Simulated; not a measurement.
# Rh3Zr3Sn3, r2SCAN: a self-consistent calculation at fixed positions

Program: an electronic-structure code (development build), plane waves with its own PAW datasets. The cell is a known structure type with other elements put in, at an estimated volume. It was generated, and needn't be a real material.

## Input

Lengths are in Å, energies in eV and positions fractional. Keys for the starting density, mixing and convergence are left out.

```yaml
crystal:
  lattice:
    - [7.238624, 0.0, 0.0]
    - [-3.619312, 6.268836, 0.0]
    - [0.0, 0.0, 3.620301]
  atoms:
    - { symbol: Rh, position: [0.0, 0.0, 0.5] }
    - { symbol: Zr, position: [0.602, 0.0, 0.5] }
    - { symbol: Zr, position: [0.398, 0.398, 0.5] }
    - { symbol: Zr, position: [0.0, 0.602, 0.5] }
    - { symbol: Sn, position: [0.265, 0.0, 0.0] }
    - { symbol: Sn, position: [0.735, 0.735, 0.0] }
    - { symbol: Sn, position: [0.0, 0.265, 0.0] }
    - { symbol: Rh, position: [0.3333, 0.6667, 0.0] }
    - { symbol: Rh, position: [0.6667, 0.3333, 0.0] }
kpoints:
  mp_grid: { grid: [3, 3, 5], shift: [0.0, 0.0, 0.5] }
magnetization:
  spin_polarized: false
scf:
  occupations: { method: fermi_dirac }
  lower_state_search: "off"
hamiltonian:
  pseudopotentials: { kind: paw }
  xc: r2scan
basis:
  ecutwfc: 500
```

## Result

- Free energy: -49954.2155 eV per cell, -5550.4684 eV per atom (its zero depends on the PAW datasets)
- Energy extrapolated to zero smearing: -49954.1790 eV per cell
- Valence electrons: 129
- k-points at the start of the run: 12
- Spin: not polarised

Electrons near each atom are the smooth valence density's integral over a sphere (radii in Å: Rh 1.40, Zr 1.40, Sn 1.40). The spheres may overlap, only waves up to 11 Å⁻¹ are summed, and the values aren't ionic charges.

| Atom | Electrons |
|---|---|
| Rh 1 | 16.70 |
| Zr 2 | 9.99 |
| Zr 3 | 9.98 |
| Zr 4 | 9.99 |
| Sn 5 | 12.59 |
| Sn 6 | 12.60 |
| Sn 7 | 12.59 |
| Rh 8 | 16.52 |
| Rh 9 | 16.52 |

Long-wave Fourier components of the smooth valence density, as its integral over the cell times exp(-iG·r), in electrons:

| h k l | d, Å | Re | Im |
|---|---|---|---|
| 0 1 0 | 6.269 | 3.82 | 0.00 |
| 1 0 0 | 6.269 | 3.82 | 0.00 |
| 1 -1 0 | 6.269 | 3.80 | 0.00 |
| 0 0 1 | 3.620 | 19.3 | 0.00 |
| 1 1 0 | 3.619 | 16.6 | -5.18 |
| 2 -1 0 | 3.619 | 16.6 | 5.18 |
| 1 -2 0 | 3.619 | 16.6 | -5.18 |
| 0 1 1 | 3.135 | -11.7 | 0.00 |
| 0 1 -1 | 3.135 | -11.7 | 0.00 |
| 1 0 1 | 3.135 | -11.7 | 0.00 |
| 1 0 -1 | 3.135 | -11.7 | 0.00 |
| 1 -1 1 | 3.135 | -11.7 | 0.00 |
| 1 -1 -1 | 3.135 | -11.7 | 0.00 |
| 0 2 0 | 3.134 | 1.44 | 0.00 |

This state isn't known to be the ground state.
